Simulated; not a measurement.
# Cs2I2Cd2Se6, r2SCAN: a self-consistent calculation at fixed positions

Program: an electronic-structure code (development build), plane waves with its own PAW datasets. The cell is a known structure type with other elements put in, at an estimated volume. It was generated, and needn't be a real material.

## Input

Lengths are in Å, energies in eV and positions fractional. Keys for the starting density, mixing and convergence are left out.

```yaml
crystal:
  lattice:
    - [4.413743, 0.0, 0.0]
    - [2.206871, -8.236327, 0.0]
    - [0.0, 0.0, -11.52107]
  atoms:
    - { symbol: Cs, position: [0.74239, 0.51522, 0.75] }
    - { symbol: Cs, position: [0.25761, 0.48478, 0.25] }
    - { symbol: I, position: [0.0, 0.0, 0.0] }
    - { symbol: I, position: [0.0, 0.0, 0.5] }
    - { symbol: Cd, position: [0.45766, 0.08468, 0.75] }
    - { symbol: Cd, position: [0.54234, 0.91532, 0.25] }
    - { symbol: Se, position: [0.37962, 0.24076, 0.95493] }
    - { symbol: Se, position: [0.62038, 0.75924, 0.45493] }
    - { symbol: Se, position: [0.62038, 0.75924, 0.04507] }
    - { symbol: Se, position: [0.37962, 0.24076, 0.54507] }
    - { symbol: Se, position: [0.05921, 0.88158, 0.75] }
    - { symbol: Se, position: [0.94079, 0.11842, 0.25] }
kpoints:
  mp_grid: { grid: [4, 3, 2], shift: [0.0, 0.5, 0.5] }
magnetization:
  spin_polarized: false
scf:
  occupations: { method: gaussian, width: 0.023 }
  lower_state_search: "off"
hamiltonian:
  pseudopotentials: { kind: paw }
  xc: r2scan
basis:
  ecutwfc: 500
```

## Result

- Free energy: -75836.9494 eV per cell, -6319.7458 eV per atom (its zero depends on the PAW datasets)
- Energy extrapolated to zero smearing: -75836.9481 eV per cell
- Valence electrons: 188
- k-points at the start of the run: 7
- Spin: not polarised

Electrons near each atom are the smooth valence density's integral over a sphere (radii in Å: Cs 1.40, I 1.40, Cd 1.40, Se 1.40). The spheres may overlap, only waves up to 11 Å⁻¹ are summed, and the values aren't ionic charges.

| Atom | Electrons |
|---|---|
| Cs 1 | 6.66 |
| Cs 2 | 6.66 |
| I 3 | 14.87 |
| I 4 | 14.87 |
| Cd 5 | 18.65 |
| Cd 6 | 18.65 |
| Se 7 | 14.84 |
| Se 8 | 14.84 |
| Se 9 | 14.84 |
| Se 10 | 14.84 |
| Se 11 | 14.93 |
| Se 12 | 14.93 |

Long-wave Fourier components of the smooth valence density, as its integral over the cell times exp(-iG·r), in electrons:

| h k l | d, Å | Re | Im |
|---|---|---|---|
| 0 1 0 | 8.236 | 74.3 | 0.00 |
| 0 1 1 | 6.700 | 13.5 | 0.00 |
| 0 1 -1 | 6.700 | -13.5 | 0.00 |
| 0 0 2 | 5.761 | 0.35 | 0.00 |
| 0 1 2 | 4.721 | -8.61 | 0.00 |
| 0 1 -2 | 4.721 | -8.61 | 0.00 |
| 1 0 0 | 4.263 | -19.8 | 0.00 |
| 1 1 0 | 4.263 | -19.8 | 0.00 |
| 0 2 0 | 4.118 | 0.69 | 0.00 |
| 1 0 1 | 3.998 | 18.0 | 0.00 |
| 1 0 -1 | 3.998 | -18.0 | 0.00 |
| 1 1 1 | 3.998 | -18.0 | 0.00 |
| 1 1 -1 | 3.998 | 18.0 | 0.00 |
| 0 2 1 | 3.878 | 5.33 | 0.00 |

This state isn't known to be the ground state.
